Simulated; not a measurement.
# Cs2TeI6, a composed functional: a self-consistent calculation at fixed positions

Program: an electronic-structure code (development build), plane waves with its own PAW datasets. The cell is a known structure type with other elements put in, at an estimated volume. It was generated, and needn't be a real material.

## Input

Lengths are in Å, energies in eV and positions fractional. Keys for the starting density, mixing and convergence are left out.

```yaml
crystal:
  lattice:
    - [0.0, 5.930801, 5.930801]
    - [5.930801, 0.0, 5.930801]
    - [5.930801, 5.930801, 0.0]
  atoms:
    - { symbol: Cs, position: [0.25, 0.25, 0.25] }
    - { symbol: Cs, position: [0.75, 0.75, 0.75] }
    - { symbol: Te, position: [0.0, 0.0, 0.0] }
    - { symbol: I, position: [0.76, 0.24, 0.24] }
    - { symbol: I, position: [0.24, 0.76, 0.24] }
    - { symbol: I, position: [0.24, 0.76, 0.76] }
    - { symbol: I, position: [0.76, 0.24, 0.76] }
    - { symbol: I, position: [0.24, 0.24, 0.76] }
    - { symbol: I, position: [0.76, 0.76, 0.24] }
kpoints:
  mp_grid: { grid: [2, 2, 2], shift: [0, 0, 0] }
magnetization:
  spin_polarized: false
scf:
  occupations: { method: fermi_dirac }
hamiltonian:
  pseudopotentials: { kind: paw }
  xc:
    exchange: hjs_pbesol
    correlation: pbesol
    exx: { coeff: 0.239, omega: 0.185 }
basis:
  ecutwfc: 420
```

## Result

The hybrid ran on the mesh above. Its free energy and density were then corrected to a 3×3×3 mesh, by adding the change that a PBEsol run showed between the two meshes.

- Free energy: -62903.1353 eV per cell, -6989.2373 eV per atom (its zero depends on the PAW datasets)
- Valence electrons: 136
- k-points at the start of the run: 3
- Spin: not polarised

Electrons near each atom are the smooth valence density's integral over a sphere (radii in Å: Cs 1.40, Te 1.40, I 1.40). The spheres may overlap, only waves up to 11 Å⁻¹ are summed, and the values aren't ionic charges.

| Atom | Electrons |
|---|---|
| Cs 1 | 6.65 |
| Cs 2 | 6.65 |
| Te 3 | 13.92 |
| I 4 | 15.09 |
| I 5 | 15.09 |
| I 6 | 15.09 |
| I 7 | 15.09 |
| I 8 | 15.09 |
| I 9 | 15.09 |

Long-wave Fourier components of the smooth valence density, as its integral over the cell times exp(-iG·r), in electrons:

| h k l | d, Å | Re | Im |
|---|---|---|---|
| 0 0 1 | 6.848 | 19.7 | 0.00 |
| 0 1 0 | 6.848 | 19.7 | 0.00 |
| 1 0 0 | 6.848 | 19.7 | 0.00 |
| 1 1 1 | 6.848 | 19.7 | 0.00 |
| 0 1 1 | 5.931 | 30.0 | 0.00 |
| 1 0 1 | 5.931 | 30.0 | 0.00 |
| 1 1 0 | 5.931 | 30.0 | 0.00 |
| 0 1 -1 | 4.194 | -3.90 | 0.00 |
| 1 0 -1 | 4.194 | -3.90 | 0.00 |
| 1 1 2 | 4.194 | -3.90 | 0.00 |
| 1 2 1 | 4.194 | -3.90 | 0.00 |
| 1 -1 0 | 4.194 | -3.90 | 0.00 |
| 2 1 1 | 4.194 | -3.90 | 0.00 |
| 0 1 2 | 3.576 | 9.09 | 0.00 |

This state isn't known to be the ground state.
